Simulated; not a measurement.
# Tl3Mn3Cd3, PBE: a self-consistent calculation at fixed positions

Program: an electronic-structure code (development build), plane waves with its own PAW datasets. The cell is a known structure type with other elements put in, then strained and with its atoms displaced. It was generated, and needn't be a real material.

## Input

Lengths are in Å, energies in eV and positions fractional. Keys for the starting density, mixing and convergence are left out.

```yaml
crystal:
  lattice:
    - [3.55754, 6.183698, 0.017679]
    - [-3.590265, 6.202592, -0.013699]
    - [0.019229, 0.001408, 4.432065]
  atoms:
    - { symbol: Tl, position: [0.29316, 0.349331, 0.459915] }
    - { symbol: Tl, position: [0.686209, 0.636173, 0.476575] }
    - { symbol: Tl, position: [0.057316, 0.997435, 0.981171] }
    - { symbol: Mn, position: [0.592771, 0.40527, 0.068194] }
    - { symbol: Mn, position: [0.40021, 0.030111, 0.98255] }
    - { symbol: Mn, position: [0.019636, 0.598186, 0.048713] }
    - { symbol: Cd, position: [0.235307, 0.750909, 0.492941] }
    - { symbol: Cd, position: [0.748076, 0.000295, 0.512149] }
    - { symbol: Cd, position: [0.991545, 0.262698, 0.501561] }
kpoints:
  mp_grid: { grid: [3, 3, 4], shift: [0.0, 0.5, 0.5] }
magnetization:
  spin_polarized: false
scf:
  occupations: { method: fermi_dirac }
  lower_state_search: "off"
hamiltonian:
  pseudopotentials: { kind: paw }
  xc: pbe
basis:
  ecutwfc: 420
```

## Result

- Free energy: -70780.4851 eV per cell, -7864.4983 eV per atom (its zero depends on the PAW datasets)
- Energy extrapolated to zero smearing: -70780.1494 eV per cell
- Valence electrons: 144
- k-points at the start of the run: 18
- Spin: not polarised

Electrons near each atom are the smooth valence density's integral over a sphere (radii in Å: Tl 1.40, Mn 1.40, Cd 1.40). The spheres may overlap, only waves up to 11 Å⁻¹ are summed, and the values aren't ionic charges.

| Atom | Electrons |
|---|---|
| Tl 1 | 11.51 |
| Tl 2 | 11.45 |
| Tl 3 | 11.54 |
| Mn 4 | 13.93 |
| Mn 5 | 14.00 |
| Mn 6 | 14.02 |
| Cd 7 | 18.87 |
| Cd 8 | 18.70 |
| Cd 9 | 19.02 |

Long-wave Fourier components of the smooth valence density, as its integral over the cell times exp(-iG·r), in electrons:

| h k l | d, Å | Re | Im |
|---|---|---|---|
| 0 1 0 | 6.205 | 4.99 | -2.74 |
| 1 1 0 | 6.193 | 7.10 | 0.16 |
| 1 0 0 | 6.177 | 13.5 | -5.48 |
| 0 0 1 | 4.432 | -22.5 | -9.58 |
| 0 1 -1 | 3.619 | -1.60 | -13.4 |
| 1 0 1 | 3.614 | -9.63 | -4.37 |
| 1 1 1 | 3.605 | -3.23 | -1.61 |
| 1 1 -1 | 3.603 | -8.95 | 1.08 |
| 0 1 1 | 3.594 | -2.41 | 10.9 |
| 1 0 -1 | 3.587 | -10.9 | -7.35 |
| 1 2 0 | 3.583 | -10.5 | 10.8 |
| 1 -1 0 | 3.574 | -7.55 | 1.23 |
| 2 1 0 | 3.567 | -1.55 | -7.51 |
| 0 2 0 | 3.103 | 7.56 | -1.88 |

This state isn't known to be the ground state.
